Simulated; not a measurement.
# Tl6As2S6Mg2Mn4O8, a composed functional: a self-consistent calculation at fixed positions

Program: an electronic-structure code (development build), plane waves with its own PAW datasets. The cell is a stack of two films. It was generated, and needn't be a real material.

## Input

Lengths are in Å, energies in eV and positions fractional. Keys for the starting density, mixing and convergence are left out.

```yaml
crystal:
  lattice:
    - [6.253186, 0.043538, -0.011316]
    - [-1.315939, -6.115628, 0.026425]
    - [-0.029117, -0.063556, 16.103496]
  atoms:
    - { symbol: Tl, position: [0.729694, 0.326834, 0.252802] }
    - { symbol: Tl, position: [0.378012, 0.981658, 0.572439] }
    - { symbol: Tl, position: [0.382661, 0.743482, 0.242435] }
    - { symbol: Tl, position: [0.006627, 0.343406, 0.574699] }
    - { symbol: Tl, position: [0.9123, 0.84728, 0.116828] }
    - { symbol: Tl, position: [0.526629, 0.482908, 0.434532] }
    - { symbol: As, position: [0.399932, 0.339848, 0.065022] }
    - { symbol: As, position: [0.013014, 0.964245, 0.400527] }
    - { symbol: S, position: [0.441416, 0.05595, 0.037834] }
    - { symbol: S, position: [0.00377, 0.621821, 0.376109] }
    - { symbol: S, position: [0.973501, 0.35055, 0.051854] }
    - { symbol: S, position: [0.662463, 0.00181, 0.381104] }
    - { symbol: S, position: [0.135809, 0.061226, 0.274237] }
    - { symbol: S, position: [0.791768, 0.709212, 0.581957] }
    - { symbol: Mg, position: [0.649102, 0.83083, 0.930064] }
    - { symbol: Mg, position: [0.168155, 0.826663, 0.793483] }
    - { symbol: Mn, position: [0.68413, 0.089561, 0.732215] }
    - { symbol: Mn, position: [0.425094, 0.327669, 0.859397] }
    - { symbol: Mn, position: [0.933564, 0.346026, 0.863159] }
    - { symbol: Mn, position: [0.651636, 0.588567, 0.721508] }
    - { symbol: O, position: [0.944553, 0.818845, 0.715595] }
    - { symbol: O, position: [0.616681, 0.073604, 0.856736] }
    - { symbol: O, position: [0.134406, 0.028961, 0.845035] }
    - { symbol: O, position: [0.90753, 0.291115, 0.725555] }
    - { symbol: O, position: [0.462879, 0.375967, 0.737635] }
    - { symbol: O, position: [0.387208, 0.850775, 0.71612] }
    - { symbol: O, position: [0.668479, 0.58107, 0.8472] }
    - { symbol: O, position: [0.159935, 0.606357, 0.858135] }
kpoints:
  mp_grid: { grid: [3, 3, 2], shift: [0.0, 0.0, 0.5] }
magnetization:
  spin_polarized: false
scf:
  occupations: { method: fermi_dirac }
  lower_state_search: "off"
hamiltonian:
  pseudopotentials: { kind: paw }
  xc: { exchange: { rpbe: 0.18, b88: 0.82 }, correlation: pbesol }
basis:
  ecutwfc: 420
```

## Result

- Free energy: -108226.8866 eV per cell, -3865.2460 eV per atom (its zero depends on the PAW datasets)
- Energy extrapolated to zero smearing: -108226.3960 eV per cell
- Valence electrons: 272
- k-points at the start of the run: 9
- Spin: not polarised

Electrons near each atom are the smooth valence density's integral over a sphere (radii in Å: Tl 1.40, As 1.40, S 1.32, Mg 1.40, Mn 1.40, O 0.95). The spheres may overlap, only waves up to 11 Å⁻¹ are summed, and the values aren't ionic charges.

| Atom | Electrons |
|---|---|
| Tl 1 | 11.18 |
| Tl 2 | 11.16 |
| Tl 3 | 11.18 |
| Tl 4 | 11.16 |
| Tl 5 | 11.14 |
| Tl 6 | 11.17 |
| As 7 | 14.27 |
| As 8 | 14.29 |
| S 9 | 5.66 |
| S 10 | 5.36 |
| S 11 | 5.04 |
| S 12 | 5.29 |
| S 13 | 5.33 |
| S 14 | 5.11 |
| Mg 15 | 8.96 |
| Mg 16 | 12.04 |
| Mn 17 | 15.03 |
| Mn 18 | 14.32 |
| Mn 19 | 14.10 |
| Mn 20 | 15.46 |
| O 21 | 5.52 |
| O 22 | 5.59 |
| O 23 | 5.62 |
| O 24 | 5.64 |
| O 25 | 5.74 |
| O 26 | 5.57 |
| O 27 | 5.61 |
| O 28 | 5.62 |

Long-wave Fourier components of the smooth valence density, as its integral over the cell times exp(-iG·r), in electrons:

| h k l | d, Å | Re | Im |
|---|---|---|---|
| 0 0 1 | 16.103 | 10.4 | 51.7 |
| 0 0 2 | 8.052 | -41.2 | 29.1 |
| 0 1 0 | 6.106 | 3.03 | -10.9 |
| 1 0 0 | 6.104 | -11.5 | 19.6 |
| 0 1 1 | 5.724 | -0.96 | -21.0 |
| 1 0 -1 | 5.711 | 1.44 | 5.62 |
| 1 0 1 | 5.704 | -24.7 | -14.2 |
| 0 1 -1 | 5.695 | -17.1 | -8.00 |
| 0 0 3 | 5.368 | -18.0 | -26.5 |
| 0 1 2 | 4.884 | 2.97 | -13.4 |
| 1 -1 0 | 4.879 | 7.69 | -16.7 |
| 1 0 -2 | 4.869 | 4.91 | -21.1 |
| 1 0 2 | 4.860 | 3.74 | -12.0 |
| 0 1 -2 | 4.847 | -5.26 | -7.03 |

This state isn't known to be the ground state.
